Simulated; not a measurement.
# Co6W2, PBE: a self-consistent calculation at fixed positions

Program: an electronic-structure code (development build), plane waves with its own PAW datasets. The cell is disordered. It was generated, and needn't be a real material.

## Input

Lengths are in Å, energies in eV and positions fractional. Keys for the starting density, mixing and convergence are left out.

```yaml
crystal:
  lattice:
    - [5.147904, -0.52708, 0.133212]
    - [-0.724848, 3.666457, 0.268539]
    - [-1.043573, -0.775595, 5.355103]
  atoms:
    - { symbol: Co, position: [0.332833, 0.304692, 0.292967] }
    - { symbol: Co, position: [0.593034, 0.418588, 0.946781] }
    - { symbol: Co, position: [0.09803, 0.691199, 0.379774] }
    - { symbol: Co, position: [0.75421, 0.514194, 0.593101] }
    - { symbol: Co, position: [0.052646, 0.205184, 0.733228] }
    - { symbol: Co, position: [0.502799, 0.904356, 0.628424] }
    - { symbol: W, position: [0.281488, 0.785765, 0.993688] }
    - { symbol: W, position: [0.795415, 0.058414, 0.236444] }
kpoints:
  mp_grid: { grid: [4, 5, 4], shift: [0.0, 0.0, 0.0] }
magnetization:
  spin_polarized: false
scf:
  occupations: { method: fermi_dirac }
  lower_state_search: "off"
hamiltonian:
  pseudopotentials: { kind: paw }
  xc: pbe
basis:
  ecutwfc: 420
```

## Result

- Free energy: -51522.7407 eV per cell, -6440.3426 eV per atom (its zero depends on the PAW datasets)
- Energy extrapolated to zero smearing: -51522.5184 eV per cell
- Valence electrons: 130
- k-points at the start of the run: 42
- Spin: not polarised

Electrons near each atom are the smooth valence density's integral over a sphere (radii in Å: Co 1.39, W 1.40). The spheres may overlap, only waves up to 11 Å⁻¹ are summed, and the values aren't ionic charges.

| Atom | Electrons |
|---|---|
| Co 1 | 17.23 |
| Co 2 | 17.25 |
| Co 3 | 17.50 |
| Co 4 | 17.30 |
| Co 5 | 16.87 |
| Co 6 | 17.13 |
| W 7 | 12.73 |
| W 8 | 12.47 |

Long-wave Fourier components of the smooth valence density, as its integral over the cell times exp(-iG·r), in electrons:

| h k l | d, Å | Re | Im |
|---|---|---|---|
| 0 0 1 | 5.432 | -13.6 | 3.76 |
| 1 0 0 | 4.886 | -7.27 | -3.27 |
| 1 0 -1 | 3.974 | 2.73 | 1.06 |
| 0 1 0 | 3.575 | -9.93 | -5.66 |
| 1 -1 0 | 3.410 | -3.27 | -8.22 |
| 1 0 1 | 3.366 | -24.4 | -6.61 |
| 0 1 -1 | 3.101 | -2.81 | -9.78 |
| 1 -1 -1 | 2.942 | 12.8 | 2.14 |
| 0 1 1 | 2.884 | 1.22 | -7.79 |
| 1 -1 1 | 2.837 | 3.39 | -2.42 |
| 0 0 2 | 2.716 | -7.69 | -0.56 |
| 1 0 -2 | 2.561 | -34.2 | 0.79 |
| 1 1 0 | 2.546 | 4.22 | -7.92 |
| 2 0 0 | 2.443 | 1.55 | -12.7 |

This state isn't known to be the ground state.
